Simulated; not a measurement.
# CaNi2Ge2, PBE with spin-orbit coupling: a self-consistent calculation at fixed positions

Program: an electronic-structure code (development build), plane waves with its own PAW datasets. The cell is a known structure type with other elements put in, at an estimated volume. It was generated, and needn't be a real material.

## Input

Lengths are in Å, energies in eV and positions fractional. Keys for the starting density, mixing and convergence are left out.

```yaml
crystal:
  lattice:
    - [3.978041, 0.0, 0.0]
    - [-1.989021, 3.445089, 0.0]
    - [0.0, 0.0, 6.83666]
  atoms:
    - { symbol: Ca, position: [0.0, 0.0, 0.0] }
    - { symbol: Ni, position: [0.3333, 0.6667, 0.6293], spin: 2, spin_axis: [0.0, 0.0, 1.0] }
    - { symbol: Ni, position: [0.6667, 0.3333, 0.3707], spin: 2, spin_axis: [0.0, 0.0, 1.0] }
    - { symbol: Ge, position: [0.3333, 0.6667, 0.26217] }
    - { symbol: Ge, position: [0.6667, 0.3333, 0.73783] }
kpoints:
  mp_grid: { grid: [5, 5, 3], shift: [0.0, 0.0, 0.5] }
magnetization:
  noncollinear: true
  spin_orbit: true
scf:
  occupations: { method: gaussian, width: 0.0666 }
hamiltonian:
  pseudopotentials: { kind: paw_fr }
  xc: pbe
basis:
  ecutwfc: 420
```

## Result

- Free energy: -22088.4324 eV per cell, -4417.6865 eV per atom (its zero depends on the PAW datasets)
- Energy extrapolated to zero smearing: -22088.4271 eV per cell
- Valence electrons: 74
- k-points at the start of the run: 24
- Spin: spinor wavefunctions, with every site's spin moment under 0.01 μB

Electrons near each atom are the smooth valence density's integral over a sphere (radii in Å: Ca 1.40, Ni 1.38, Ge 1.40). The spheres may overlap, only waves up to 11 Å⁻¹ are summed, and the values aren't ionic charges.

| Atom | Electrons |
|---|---|
| Ca 1 | 8.49 |
| Ni 2 | 17.53 |
| Ni 3 | 17.53 |
| Ge 4 | 13.03 |
| Ge 5 | 13.03 |

Long-wave Fourier components of the smooth valence density, as its integral over the cell times exp(-iG·r), in electrons:

| h k l | d, Å | Re | Im |
|---|---|---|---|
| 0 0 1 | 6.837 | -16.6 | 0.00 |
| 0 1 0 | 3.445 | -18.6 | 0.00 |
| 1 0 0 | 3.445 | -18.6 | 0.00 |
| 1 -1 0 | 3.445 | -18.6 | 0.00 |
| 0 0 2 | 3.418 | -15.9 | 0.00 |
| 0 1 1 | 3.076 | 15.5 | 0.00 |
| 0 1 -1 | 3.076 | 16.3 | 0.00 |
| 1 0 1 | 3.076 | 16.3 | 0.00 |
| 1 0 -1 | 3.076 | 15.5 | 0.00 |
| 1 -1 1 | 3.076 | 15.5 | 0.00 |
| 1 -1 -1 | 3.076 | 16.3 | 0.00 |
| 0 1 2 | 2.426 | 32.3 | 0.00 |
| 0 1 -2 | 2.426 | -5.01 | 0.00 |
| 1 0 2 | 2.426 | -5.01 | 0.00 |

This state isn't known to be the ground state.
